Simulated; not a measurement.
# NiF6Ag, r2SCAN: a self-consistent calculation at fixed positions

Program: an electronic-structure code (development build), plane waves with its own PAW datasets. The cell is a known structure type with other elements put in, then strained and with its atoms displaced. It was generated, and needn't be a real material.

## Input

Lengths are in Å, energies in eV and positions fractional. Keys for the starting density, mixing and convergence are left out.

```yaml
crystal:
  lattice:
    - [5.005396, -0.087357, 0.002006]
    - [-2.578352, 4.362318, -0.088821]
    - [-2.52606, 1.389433, 4.596579]
  atoms:
    - { symbol: Ni, position: [0.504644, 0.506223, 0.498272] }
    - { symbol: F, position: [0.232464, 0.106519, 0.746257] }
    - { symbol: F, position: [0.915146, 0.397474, 0.755905] }
    - { symbol: F, position: [0.625753, 0.763439, 0.742605] }
    - { symbol: F, position: [0.770202, 0.863304, 0.247697] }
    - { symbol: F, position: [0.1124, 0.622007, 0.246299] }
    - { symbol: F, position: [0.34739, 0.201619, 0.245479] }
    - { symbol: Ag, position: [0.000655, 0.004505, 0.00498] }
kpoints:
  mp_grid: { grid: [5, 4, 4], shift: [0.0, 0.5, 0.5] }
magnetization:
  spin_polarized: false
scf:
  occupations: { method: gaussian, width: 0.1335 }
  lower_state_search: "off"
hamiltonian:
  pseudopotentials: { kind: paw }
  xc: r2scan
basis:
  ecutwfc: 500
```

## Result

- Free energy: -18299.6094 eV per cell, -2287.4512 eV per atom (its zero depends on the PAW datasets)
- Energy extrapolated to zero smearing: -18299.5839 eV per cell
- Valence electrons: 79
- k-points at the start of the run: 40
- Spin: not polarised

Electrons near each atom are the smooth valence density's integral over a sphere (radii in Å: Ni 1.38, F 0.96, Ag 1.40). The spheres may overlap, only waves up to 11 Å⁻¹ are summed, and the values aren't ionic charges.

| Atom | Electrons |
|---|---|
| Ni 1 | 17.42 |
| F 2 | 6.70 |
| F 3 | 6.68 |
| F 4 | 6.73 |
| F 5 | 6.78 |
| F 6 | 6.69 |
| F 7 | 6.84 |
| Ag 8 | 19.49 |

Long-wave Fourier components of the smooth valence density, as its integral over the cell times exp(-iG·r), in electrons:

| h k l | d, Å | Re | Im |
|---|---|---|---|
| 0 0 1 | 4.624 | 0.11 | -0.59 |
| 0 1 0 | 4.168 | 1.56 | 1.88 |
| 1 -1 -1 | 4.165 | 2.03 | 1.14 |
| 1 0 0 | 4.053 | 3.30 | -1.18 |
| 1 -1 0 | 3.747 | 33.2 | -0.34 |
| 1 0 -1 | 3.666 | 32.7 | -0.01 |
| 0 1 1 | 3.598 | 32.0 | -2.50 |
| 0 1 -1 | 2.758 | 20.3 | -0.05 |
| 1 -1 -2 | 2.696 | 19.9 | 2.49 |
| 1 0 1 | 2.664 | 20.6 | -0.94 |
| 1 -2 -1 | 2.532 | 12.4 | 1.73 |
| 2 -1 -1 | 2.502 | 9.53 | 1.79 |
| 1 1 0 | 2.457 | 6.29 | -2.97 |
| 1 -1 1 | 2.368 | -4.19 | -0.88 |

This state isn't known to be the ground state.
